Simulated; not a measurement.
# Cs3, r2SCAN: a self-consistent calculation at fixed positions

Program: an electronic-structure code (development build), plane waves with its own PAW datasets. The system is an isolated atom, molecule or cluster in a periodic box.

## Input

Lengths are in Å, energies in eV and positions fractional. Keys for the starting density, mixing and convergence are left out.

```yaml
crystal:
  lattice:
    - [10.864439, 0.0, 0.0]
    - [0.0, 12.530173, 0.0]
    - [0.0, 0.0, 15.17171]
  atoms:
    - { symbol: Cs, position: [0.502796744, 0.498791764, 0.499355805] }
    - { symbol: Cs, position: [0.399451814, 0.346349568, 0.713953152] }
    - { symbol: Cs, position: [0.600548186, 0.653650432, 0.286046848] }
kpoints:
  mp_grid: { grid: [1, 1, 1], shift: [0.0, 0.0, 0.0] }
magnetization:
  spin_polarized: false
scf:
  occupations: { method: fermi_dirac }
  lower_state_search: "off"
hamiltonian:
  pseudopotentials: { kind: paw }
  xc: r2scan
total_charge: 1
basis:
  ecutwfc: 500
```

## Result

- Free energy: -17054.5667 eV per cell, -5684.8556 eV per atom (its zero depends on the PAW datasets)
- Energy extrapolated to zero smearing: -17054.5544 eV per cell
- Valence electrons: 26
- k-points at the start of the run: 1
- Spin: not polarised

Electrons near each atom are the smooth valence density's integral over a sphere (radii in Å: Cs 1.40). The spheres may overlap, only waves up to 11 Å⁻¹ are summed, and the values aren't ionic charges.

| Atom | Electrons |
|---|---|
| Cs 1 | 6.65 |
| Cs 2 | 6.65 |
| Cs 3 | 6.65 |

Long-wave Fourier components of the smooth valence density, as its integral over the cell times exp(-iG·r), in electrons:

| h k l | d, Å | Re | Im |
|---|---|---|---|
| 0 0 1 | 15.172 | -12.3 | -0.03 |
| 0 1 0 | 12.530 | -17.4 | -0.06 |
| 1 0 0 | 10.864 | -20.6 | 0.14 |
| 0 1 1 | 9.661 | 21.9 | 0.09 |
| 0 1 -1 | 9.661 | -2.14 | 0.03 |
| 1 0 1 | 8.833 | 18.8 | -0.10 |
| 1 0 -1 | 8.833 | 1.96 | -0.16 |
| 1 1 0 | 8.209 | 7.20 | -0.07 |
| 1 -1 0 | 8.209 | 21.2 | -0.19 |
| 0 0 2 | 7.586 | -5.36 | 0.06 |
| 1 1 1 | 7.220 | -20.6 | 0.04 |
| 1 1 -1 | 7.220 | 6.46 | 0.10 |
| 1 -1 1 | 7.220 | -5.68 | 0.15 |
| 1 -1 -1 | 7.220 | -14.5 | 0.21 |

This state isn't known to be the ground state.
